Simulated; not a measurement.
# Ho2Ga6, PBE: a self-consistent calculation at fixed positions

Program: an electronic-structure code (development build), plane waves with its own PAW datasets. The cell matches entry 1522286 of the Crystallography Open Database, at 1.024 times its volume per atom.

## Input

Lengths are in Å, energies in eV and positions fractional. Keys for the starting density, mixing and convergence are left out.

```yaml
crystal:
  lattice:
    - [4.25914322, 0.0, 4.25914322]
    - [0.0, 4.25914322, 0.0]
    - [4.25914322, 0.0, -4.25914322]
  atoms:
    - { symbol: Ho, position: [0.0, 0.0, 0.0], spin: 4.0 }
    - { symbol: Ho, position: [0.5, 0.0, 0.5], spin: -4.0 }
    - { symbol: Ga, position: [0.25, 0.5, 0.75] }
    - { symbol: Ga, position: [0.75, 0.5, 0.25] }
    - { symbol: Ga, position: [0.0, 0.0, 0.5] }
    - { symbol: Ga, position: [0.5, 0.0, 0.0] }
    - { symbol: Ga, position: [0.25, 0.5, 0.25] }
    - { symbol: Ga, position: [0.75, 0.5, 0.75] }
kpoints:
  mp_grid: { grid: [3, 4, 3], shift: [0.5, 0.5, 0.5] }
magnetization:
  spin_polarized: true
scf:
  occupations: { method: gaussian, width: 0.0385 }
hamiltonian:
  pseudopotentials: { kind: paw }
  xc: pbe
basis:
  ecutwfc: 420
```

## Result

- Free energy: -45340.6590 eV per cell, -5667.5824 eV per atom (its zero depends on the PAW datasets)
- Energy extrapolated to zero smearing: -45340.6552 eV per cell
- Valence electrons: 120
- k-points at the start of the run: 18 (the crystal's symmetry wasn't imposed)
- Spin: collinear
- Total spin moment of the cell: about 0.1 μB

Electrons near each atom are the smooth valence density's integral over a sphere (radii in Å: Ho 1.40, Ga 1.40). The spheres may overlap, only waves up to 11 Å⁻¹ are summed, and the values aren't ionic charges. The spin moments are the program's own, from other spheres that don't overlap.

| Atom | Electrons | Spin moment, μB |
|---|---|---|
| Ho 1 | 18.92 | 3.58 |
| Ho 2 | 18.92 | -3.56 |
| Ga 3 | 11.89 | 0.00 |
| Ga 4 | 11.89 | 0.00 |
| Ga 5 | 11.90 | 0.00 |
| Ga 6 | 11.90 | 0.00 |
| Ga 7 | 11.89 | 0.00 |
| Ga 8 | 11.89 | 0.00 |

Long-wave Fourier components of the smooth valence density, as its integral over the cell times exp(-iG·r), in electrons:

| h k l | d, Å | Re | Im |
|---|---|---|---|
| 0 1 0 | 4.259 | 11.7 | 0.00 |
| 1 0 1 | 4.259 | 11.7 | 0.00 |
| 1 0 -1 | 4.259 | 11.7 | 0.00 |
| 0 0 2 | 3.012 | 8.79 | 0.00 |
| 1 1 1 | 3.012 | 8.79 | 0.00 |
| 1 1 -1 | 3.012 | 8.79 | 0.00 |
| 1 -1 1 | 3.012 | 8.79 | 0.00 |
| 1 -1 -1 | 3.012 | 8.78 | 0.00 |
| 2 0 0 | 3.012 | 8.79 | 0.00 |
| 0 1 2 | 2.459 | 71.2 | 0.00 |
| 0 1 -2 | 2.459 | 71.2 | 0.00 |
| 2 1 0 | 2.459 | 71.2 | 0.00 |
| 2 -1 0 | 2.459 | 71.2 | 0.00 |
| 0 2 0 | 2.130 | 63.6 | 0.00 |

This state isn't known to be the ground state. An open f shell has many self-consistent states, and a run often ends in a higher one.
